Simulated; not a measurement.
# Pt2Si2V, PBE: a self-consistent calculation at fixed positions

Program: an electronic-structure code (development build), plane waves with its own PAW datasets. The cell is a known structure type with other elements put in, then strained and with its atoms displaced. It was generated, and needn't be a real material.

## Input

Lengths are in Å, energies in eV and positions fractional. Keys for the starting density, mixing and convergence are left out.

```yaml
crystal:
  lattice:
    - [0.054197, 3.966437, 0.118225]
    - [4.064265, 0.054197, 0.080605]
    - [1.966223, 1.8739, -4.685589]
  atoms:
    - { symbol: Pt, position: [0.76443, 0.254624, 0.492256] }
    - { symbol: Pt, position: [0.23716, 0.765323, 0.497571] }
    - { symbol: Si, position: [0.363115, 0.383303, 0.253079] }
    - { symbol: Si, position: [0.621813, 0.62026, 0.759801] }
    - { symbol: V, position: [0.994648, 0.01168, 0.999777] }
kpoints:
  mp_grid: { grid: [5, 5, 4], shift: [0.0, 0.0, 0.0] }
magnetization:
  spin_polarized: false
scf:
  occupations: { method: gaussian, width: 0.1019 }
  lower_state_search: "off"
hamiltonian:
  pseudopotentials: { kind: paw }
  xc: pbe
basis:
  ecutwfc: 420
```

## Result

- Free energy: -29230.8646 eV per cell, -5846.1729 eV per atom (its zero depends on the PAW datasets)
- Energy extrapolated to zero smearing: -29230.8510 eV per cell
- Valence electrons: 57
- k-points at the start of the run: 51
- Spin: not polarised

Electrons near each atom are the smooth valence density's integral over a sphere (radii in Å: Pt 1.40, Si 1.40, V 1.40). The spheres may overlap, only waves up to 11 Å⁻¹ are summed, and the values aren't ionic charges.

| Atom | Electrons |
|---|---|
| Pt 1 | 17.48 |
| Pt 2 | 17.47 |
| Si 3 | 4.28 |
| Si 4 | 4.05 |
| V 5 | 11.70 |

Long-wave Fourier components of the smooth valence density, as its integral over the cell times exp(-iG·r), in electrons:

| h k l | d, Å | Re | Im |
|---|---|---|---|
| 0 0 1 | 4.776 | -18.4 | -0.93 |
| 0 1 0 | 3.790 | 7.76 | -0.73 |
| 1 0 0 | 3.735 | 9.29 | 0.20 |
| 0 1 1 | 3.687 | 5.75 | -0.52 |
| 1 0 1 | 3.586 | 5.13 | 0.27 |
| 1 1 1 | 2.872 | -10.9 | 0.44 |
| 1 -1 0 | 2.800 | -10.6 | -0.22 |
| 1 0 -1 | 2.554 | 6.26 | 0.38 |
| 0 1 -1 | 2.553 | 7.78 | -0.50 |
| 1 1 0 | 2.539 | 25.4 | -1.52 |
| 0 1 2 | 2.461 | 8.87 | -0.56 |
| 1 -1 -1 | 2.431 | 23.9 | 1.17 |
| 1 0 2 | 2.415 | 8.33 | 0.29 |
| 1 -1 1 | 2.401 | 23.6 | 2.24 |

This state isn't known to be the ground state.
